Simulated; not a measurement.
# O4Li2Cu2, PBE with on-site exact exchange: a self-consistent calculation at fixed positions

Program: an electronic-structure code (development build), plane waves with its own PAW datasets. The cell is a known structure type with other elements put in, at an estimated volume. It was generated, and needn't be a real material.

## Input

Lengths are in Å, energies in eV and positions fractional. Keys for the starting density, mixing and convergence are left out.

```yaml
crystal:
  lattice:
    - [2.91524046, 0.0, 0.0]
    - [-1.45761973, 2.52467303, 0.0]
    - [0.0, -3.36622339, 9.66796692]
  symmetry: { detect: false, time_reversal: true }
  atoms:
    - { symbol: O, position: [0.2416, 0.4832, 0.3624] }
    - { symbol: O, position: [0.2416, 0.4832, 0.8624] }
    - { symbol: O, position: [0.7584, 0.5168, 0.1376] }
    - { symbol: O, position: [0.7584, 0.5168, 0.6376] }
    - { symbol: Li, position: [0.0, 0.0, 0.0] }
    - { symbol: Li, position: [0.0, 0.0, 0.5] }
    - { symbol: Cu, position: [0.5, 0.0, 0.25], spin: 1.0 }
    - { symbol: Cu, position: [0.5, 0.0, 0.75], spin: 1.0 }
kpoints:
  mp_grid: { grid: [7, 7, 2], shift: [0.0, 0.0, 0.5] }
magnetization:
  spin_polarized: true
scf:
  occupations: { method: fermi_dirac }
  lower_state_search: standard
hamiltonian:
  pseudopotentials: { kind: paw }
  xc: pbe
  hubbard:
    projectors: all-electron-ortho-atomic
    sites: [{ species: Cu, l: d, exx: { coeff: 0.23 } }]
basis:
  ecutwfc: 420
```

## Result

- Free energy: -15906.2709 eV per cell, -1988.2839 eV per atom (its zero depends on the PAW datasets)
- Energy extrapolated to zero smearing: -15906.2690 eV per cell
- Valence electrons: 68
- k-points at the start of the run: 49
- Spin: collinear
- Total spin moment of the cell: about 0.0 μB

Electrons near each atom are the smooth valence density's integral over a sphere (radii in Å: O 0.95, Li 1.40, Cu 1.40). The spheres may overlap, only waves up to 11 Å⁻¹ are summed, and the values aren't ionic charges. The spin moments are the program's own, from other spheres that don't overlap.

| Atom | Electrons | Spin moment, μB |
|---|---|---|
| O 1 | 5.65 | 0.41 |
| O 2 | 5.65 | -0.41 |
| O 3 | 5.65 | 0.41 |
| O 4 | 5.65 | -0.41 |
| Li 5 | 3.24 | 0.00 |
| Li 6 | 3.24 | 0.00 |
| Cu 7 | 19.19 | 1.03 |
| Cu 8 | 19.19 | -1.03 |

Long-wave Fourier components of the smooth valence density, as its integral over the cell times exp(-iG·r), in electrons:

| h k l | d, Å | Re | Im |
|---|---|---|---|
| 0 0 2 | 4.834 | -32.1 | 0.00 |
| 1 0 0 | 2.487 | -21.9 | 0.00 |
| 0 1 -2 | 2.487 | -21.9 | 0.00 |
| 1 -1 0 | 2.487 | -21.9 | 0.00 |
| 0 0 4 | 2.417 | 14.7 | 0.00 |
| 0 1 0 | 2.384 | 14.0 | 0.00 |
| 1 0 -2 | 2.384 | 14.0 | 0.00 |
| 1 -1 2 | 2.384 | 14.0 | 0.00 |
| 1 0 2 | 2.072 | 38.5 | 0.00 |
| 1 -1 -2 | 2.072 | 38.5 | 0.00 |
| 0 1 -4 | 2.072 | 38.5 | 0.00 |
| 0 1 2 | 1.904 | -15.9 | 0.00 |
| 1 0 -4 | 1.904 | -15.9 | 0.00 |
| 1 -1 4 | 1.904 | -15.9 | 0.00 |

This state isn't known to be the ground state.
